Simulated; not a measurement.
# Fe2Au6Cd4, a composed functional: a self-consistent calculation at fixed positions

Program: an electronic-structure code (development build), plane waves with its own PAW datasets. The cell is a crystal's, with a point defect. It was generated, and needn't be a real material.

## Input

Lengths are in Å, energies in eV and positions fractional. Keys for the starting density, mixing and convergence are left out.

```yaml
crystal:
  lattice:
    - [4.946875, 0.125776, -0.004881]
    - [0.149817, 5.772826, 0.090081]
    - [-0.0078, 0.120856, 7.976537]
  atoms:
    - { symbol: Fe, position: [0.238701, 0.485964, 0.590532] }
    - { symbol: Fe, position: [0.746965, 0.489258, 0.40743] }
    - { symbol: Au, position: [0.278503, 0.213299, 0.787439] }
    - { symbol: Au, position: [0.282043, 0.809185, 0.768681] }
    - { symbol: Au, position: [0.760837, 0.794568, 0.219971] }
    - { symbol: Cd, position: [0.746146, 0.235055, 0.220257] }
    - { symbol: Au, position: [0.024153, 0.995961, 0.97645] }
    - { symbol: Au, position: [0.478239, 0.98073, 0.996583] }
    - { symbol: Au, position: [0.252611, 0.994269, 0.361933] }
    - { symbol: Cd, position: [0.759259, 0.005291, 0.619521] }
    - { symbol: Cd, position: [0.266795, 0.487993, 0.133045] }
    - { symbol: Cd, position: [0.76496, 0.501934, 0.893209] }
kpoints:
  mp_grid: { grid: [4, 3, 3], shift: [0.0, 0.0, 0.5] }
magnetization:
  spin_polarized: false
scf:
  occupations: { method: fermi_dirac }
  lower_state_search: "off"
hamiltonian:
  pseudopotentials: { kind: paw }
  xc:
    exchange: { pbe: { weight: 1.0, kappa: 0.975, mu: 0.2214 } }
    correlation: pbe
basis:
  ecutwfc: 420
```

## Result

- Free energy: -120929.8631 eV per cell, -10077.4886 eV per atom (its zero depends on the PAW datasets)
- Energy extrapolated to zero smearing: -120929.6384 eV per cell
- Valence electrons: 226
- k-points at the start of the run: 19
- Spin: not polarised

Electrons near each atom are the smooth valence density's integral over a sphere (radii in Å: Fe 1.40, Au 1.40, Cd 1.40). The spheres may overlap, only waves up to 11 Å⁻¹ are summed, and the values aren't ionic charges.

| Atom | Electrons |
|---|---|
| Fe 1 | 15.66 |
| Fe 2 | 15.84 |
| Au 3 | 18.70 |
| Au 4 | 18.54 |
| Au 5 | 18.22 |
| Cd 6 | 19.29 |
| Au 7 | 18.70 |
| Au 8 | 18.84 |
| Au 9 | 17.66 |
| Cd 10 | 18.59 |
| Cd 11 | 18.64 |
| Cd 12 | 18.62 |

Long-wave Fourier components of the smooth valence density, as its integral over the cell times exp(-iG·r), in electrons:

| h k l | d, Å | Re | Im |
|---|---|---|---|
| 0 0 1 | 7.974 | 24.6 | -1.23 |
| 0 1 0 | 5.765 | 18.8 | -3.40 |
| 1 0 0 | 4.942 | -4.06 | -1.45 |
| 0 1 1 | 4.742 | 8.03 | 8.89 |
| 0 1 -1 | 4.605 | 11.3 | -6.25 |
| 1 0 -1 | 4.207 | -31.5 | -3.24 |
| 1 0 1 | 4.195 | 27.3 | -4.39 |
| 0 0 2 | 3.987 | -15.3 | 1.87 |
| 1 1 0 | 3.851 | -0.05 | -5.77 |
| 1 -1 0 | 3.660 | -2.19 | -5.17 |
| 1 1 1 | 3.493 | -1.77 | -13.1 |
| 1 1 -1 | 3.443 | -3.18 | -3.93 |
| 1 -1 -1 | 3.354 | 4.27 | -8.04 |
| 0 1 2 | 3.328 | 0.19 | 5.77 |

This state isn't known to be the ground state.
